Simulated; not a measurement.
# Ca3Al3Pb3, r2SCAN0: a self-consistent calculation at fixed positions

Program: an electronic-structure code (development build), plane waves with its own PAW datasets. The cell is a known structure type with other elements put in, then strained and with its atoms displaced. It was generated, and needn't be a real material.

## Input

Lengths are in Å, energies in eV and positions fractional. Keys for the starting density, mixing and convergence are left out.

```yaml
crystal:
  lattice:
    - [2.40884, 4.405358, 0.115203]
    - [-2.396689, 4.398342, 0.140507]
    - [-0.056373, 0.328908, 11.031094]
  atoms:
    - { symbol: Ca, position: [0.938942, 0.03607, 0.325296] }
    - { symbol: Ca, position: [0.99449, 0.063031, 0.666079] }
    - { symbol: Ca, position: [0.966152, 0.00688, 0.990809] }
    - { symbol: Al, position: [0.720217, 0.645736, 0.191499] }
    - { symbol: Al, position: [0.676263, 0.662005, 0.815498] }
    - { symbol: Al, position: [0.324202, 0.355222, 0.49947] }
    - { symbol: Pb, position: [0.366637, 0.330946, 0.132767] }
    - { symbol: Pb, position: [0.370255, 0.284015, 0.835459] }
    - { symbol: Pb, position: [0.637337, 0.660285, 0.507978] }
kpoints:
  mp_grid: { grid: [3, 3, 1], shift: [0, 0, 0] }
magnetization:
  spin_polarized: false
scf:
  occupations: { method: fermi_dirac }
hamiltonian:
  pseudopotentials: { kind: paw }
  xc: r2scan0
basis:
  ecutwfc: 500
```

## Result

The hybrid ran on the mesh above. Its free energy and density were then corrected to a 4×4×2 mesh, by adding the change that an r2SCAN run showed between the two meshes.

- Free energy: -42841.3162 eV per cell, -4760.1462 eV per atom (its zero depends on the PAW datasets)
- Valence electrons: 81
- k-points at the start of the run: 5
- Spin: not polarised

Electrons near each atom are the smooth valence density's integral over a sphere (radii in Å: Ca 1.40, Al 1.40, Pb 1.40). The spheres may overlap, only waves up to 11 Å⁻¹ are summed, and the values aren't ionic charges.

| Atom | Electrons |
|---|---|
| Ca 1 | 8.41 |
| Ca 2 | 8.45 |
| Ca 3 | 8.45 |
| Al 4 | 1.89 |
| Al 5 | 1.94 |
| Al 6 | 1.90 |
| Pb 7 | 12.19 |
| Pb 8 | 12.21 |
| Pb 9 | 12.18 |

Long-wave Fourier components of the smooth valence density, as its integral over the cell times exp(-iG·r), in electrons:

| h k l | d, Å | Re | Im |
|---|---|---|---|
| 0 0 1 | 11.016 | 2.17 | 2.49 |
| 0 0 2 | 5.508 | 3.29 | -1.87 |
| 1 1 0 | 4.396 | 6.61 | 7.14 |
| 1 0 0 | 4.223 | -1.05 | -1.37 |
| 0 1 0 | 4.211 | 5.67 | -13.6 |
| 1 1 1 | 4.168 | 1.94 | 17.4 |
| 1 1 -1 | 4.003 | -5.12 | 21.9 |
| 0 1 1 | 3.983 | 4.11 | -13.7 |
| 1 0 1 | 3.968 | 1.61 | -14.4 |
| 1 0 -1 | 3.918 | -3.30 | -12.7 |
| 0 1 -1 | 3.885 | -0.55 | -16.5 |
| 0 0 3 | 3.672 | -8.58 | -1.39 |
| 1 1 2 | 3.539 | -1.64 | -9.84 |
| 0 1 2 | 3.407 | -3.63 | 15.7 |

This state isn't known to be the ground state.
